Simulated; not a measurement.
# Bi2IO4Lu, PBE: a self-consistent calculation at fixed positions

Program: an electronic-structure code (development build), plane waves with its own PAW datasets. The cell is strained, with displaced atoms. It was generated, and needn't be a real material.

## Input

Lengths are in Å, energies in eV and positions fractional. Keys for the starting density, mixing and convergence are left out.

```yaml
crystal:
  lattice:
    - [4.003258, 0.030209, 0.031368]
    - [0.030209, 3.980534, 0.022053]
    - [0.077332, 0.054369, 9.846932]
  atoms:
    - { symbol: Bi, position: [0.506651, 0.526432, 0.742653] }
    - { symbol: Bi, position: [0.517117, 0.486338, 0.260712] }
    - { symbol: I, position: [0.991429, 0.981498, 0.492264] }
    - { symbol: O, position: [0.516509, 0.019327, 0.867745] }
    - { symbol: O, position: [0.916624, 0.556758, 0.850073] }
    - { symbol: O, position: [0.49685, 0.038697, 0.143708] }
    - { symbol: O, position: [0.02742, 0.46915, 0.127286] }
    - { symbol: Lu, position: [0.953785, 0.993871, 0.990926] }
kpoints:
  mp_grid: { grid: [5, 5, 2], shift: [0.0, 0.5, 0.5] }
magnetization:
  spin_polarized: false
scf:
  occupations: { method: fermi_dirac }
  lower_state_search: "off"
hamiltonian:
  pseudopotentials: { kind: paw }
  xc: pbe
basis:
  ecutwfc: 420
```

## Result

- Free energy: -49311.8962 eV per cell, -6163.9870 eV per atom (its zero depends on the PAW datasets)
- Energy extrapolated to zero smearing: -49311.8962 eV per cell
- Valence electrons: 96
- k-points at the start of the run: 25
- Spin: not polarised

Electrons near each atom are the smooth valence density's integral over a sphere (radii in Å: Bi 1.40, I 1.40, O 0.95, Lu 1.40). The spheres may overlap, only waves up to 11 Å⁻¹ are summed, and the values aren't ionic charges.

| Atom | Electrons |
|---|---|
| Bi 1 | 12.80 |
| Bi 2 | 12.63 |
| I 3 | 15.11 |
| O 4 | 5.66 |
| O 5 | 5.74 |
| O 6 | 5.64 |
| O 7 | 5.59 |
| Lu 8 | 22.87 |

Long-wave Fourier components of the smooth valence density, as its integral over the cell times exp(-iG·r), in electrons:

| h k l | d, Å | Re | Im |
|---|---|---|---|
| 0 0 1 | 9.846 | 21.3 | 0.81 |
| 0 0 2 | 4.923 | 8.65 | 4.01 |
| 1 0 0 | 4.003 | 10.7 | 9.91 |
| 0 1 0 | 3.980 | 12.5 | 1.94 |
| 1 0 1 | 3.728 | 4.36 | 6.58 |
| 0 1 1 | 3.704 | 3.66 | -1.34 |
| 1 0 -1 | 3.688 | 9.84 | 5.27 |
| 0 1 -1 | 3.676 | 13.5 | -1.65 |
| 0 0 3 | 3.282 | -6.28 | 0.52 |
| 1 0 2 | 3.130 | 39.1 | 5.44 |
| 0 1 2 | 3.112 | 40.8 | 4.29 |
| 1 0 -2 | 3.082 | 47.3 | 1.93 |
| 0 1 -2 | 3.079 | 46.3 | -2.23 |
| 1 1 0 | 2.844 | 22.7 | 6.50 |

This state isn't known to be the ground state.
